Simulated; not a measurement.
# Ho4InSn4Ni2, a composed functional: a self-consistent calculation at fixed positions

Program: an electronic-structure code (development build), plane waves with its own PAW datasets. The cell is a slab in vacuum. It was generated, and needn't be a real material.

## Input

Lengths are in Å, energies in eV and positions fractional. Keys for the starting density, mixing and convergence are left out.

```yaml
crystal:
  lattice:
    - [8.081434, 0.0, 0.0]
    - [2.740951, 7.850291, 0.0]
    - [0.0, 0.0, 12.859428]
  atoms:
    - { symbol: Ho, position: [0.864777, 0.623567, 0.289946] }
    - { symbol: Ho, position: [0.218475, 0.769972, 0.174323] }
    - { symbol: Ho, position: [0.709443, 0.038029, 0.154055] }
    - { symbol: Ho, position: [0.34567, 0.251177, 0.293408] }
    - { symbol: In, position: [0.041429, 0.139714, 0.197985] }
    - { symbol: Sn, position: [0.462563, 0.912913, 0.24565] }
    - { symbol: Sn, position: [0.631247, 0.440133, 0.177338] }
    - { symbol: Sn, position: [0.157214, 0.412879, 0.126482] }
    - { symbol: Sn, position: [0.885329, 0.688589, 0.036207] }
    - { symbol: Ni, position: [0.433374, 0.419584, 0.040348] }
    - { symbol: Ni, position: [0.512152, 0.717745, 0.103817] }
kpoints:
  mp_grid: { grid: [3, 3, 1], shift: [0.0, 0.5, 0.0] }
magnetization:
  spin_polarized: false
scf:
  occupations: { method: fermi_dirac }
  lower_state_search: "off"
hamiltonian:
  pseudopotentials: { kind: paw }
  xc: { exchange: { slater: 0.83, rpbe: 0.17 }, correlation: pbesol }
basis:
  ecutwfc: 420
```

## Result

- Free energy: -84782.5250 eV per cell, -7707.5023 eV per atom (its zero depends on the PAW datasets)
- Energy extrapolated to zero smearing: -84781.0459 eV per cell
- Valence electrons: 189
- k-points at the start of the run: 5
- Spin: not polarised

Electrons near each atom are the smooth valence density's integral over a sphere (radii in Å: Ho 1.40, In 1.40, Sn 1.40, Ni 1.38). The spheres may overlap, only waves up to 11 Å⁻¹ are summed, and the values aren't ionic charges.

| Atom | Electrons |
|---|---|
| Ho 1 | 18.90 |
| Ho 2 | 19.08 |
| Ho 3 | 18.96 |
| Ho 4 | 19.09 |
| In 5 | 11.50 |
| Sn 6 | 12.59 |
| Sn 7 | 12.38 |
| Sn 8 | 12.45 |
| Sn 9 | 12.18 |
| Ni 10 | 17.35 |
| Ni 11 | 17.70 |

Long-wave Fourier components of the smooth valence density, as its integral over the cell times exp(-iG·r), in electrons:

| h k l | d, Å | Re | Im |
|---|---|---|---|
| 0 0 1 | 12.859 | 74.8 | -140 |
| 0 1 0 | 7.850 | -20.1 | 15.5 |
| 1 0 0 | 7.630 | -25.1 | -6.29 |
| 0 1 1 | 6.700 | -9.20 | 18.1 |
| 0 1 -1 | 6.700 | -24.3 | 12.0 |
| 1 1 0 | 6.682 | -18.3 | 12.3 |
| 1 0 1 | 6.562 | -22.9 | 15.7 |
| 1 0 -1 | 6.562 | -9.48 | -14.6 |
| 0 0 2 | 6.430 | -49.0 | -73.4 |
| 1 1 1 | 5.929 | 16.4 | 28.2 |
| 1 1 -1 | 5.929 | 15.4 | -5.58 |
| 0 1 2 | 4.974 | -5.83 | 7.25 |
| 0 1 -2 | 4.974 | -37.3 | 3.76 |
| 1 0 2 | 4.917 | -4.51 | 20.9 |

This state isn't known to be the ground state.
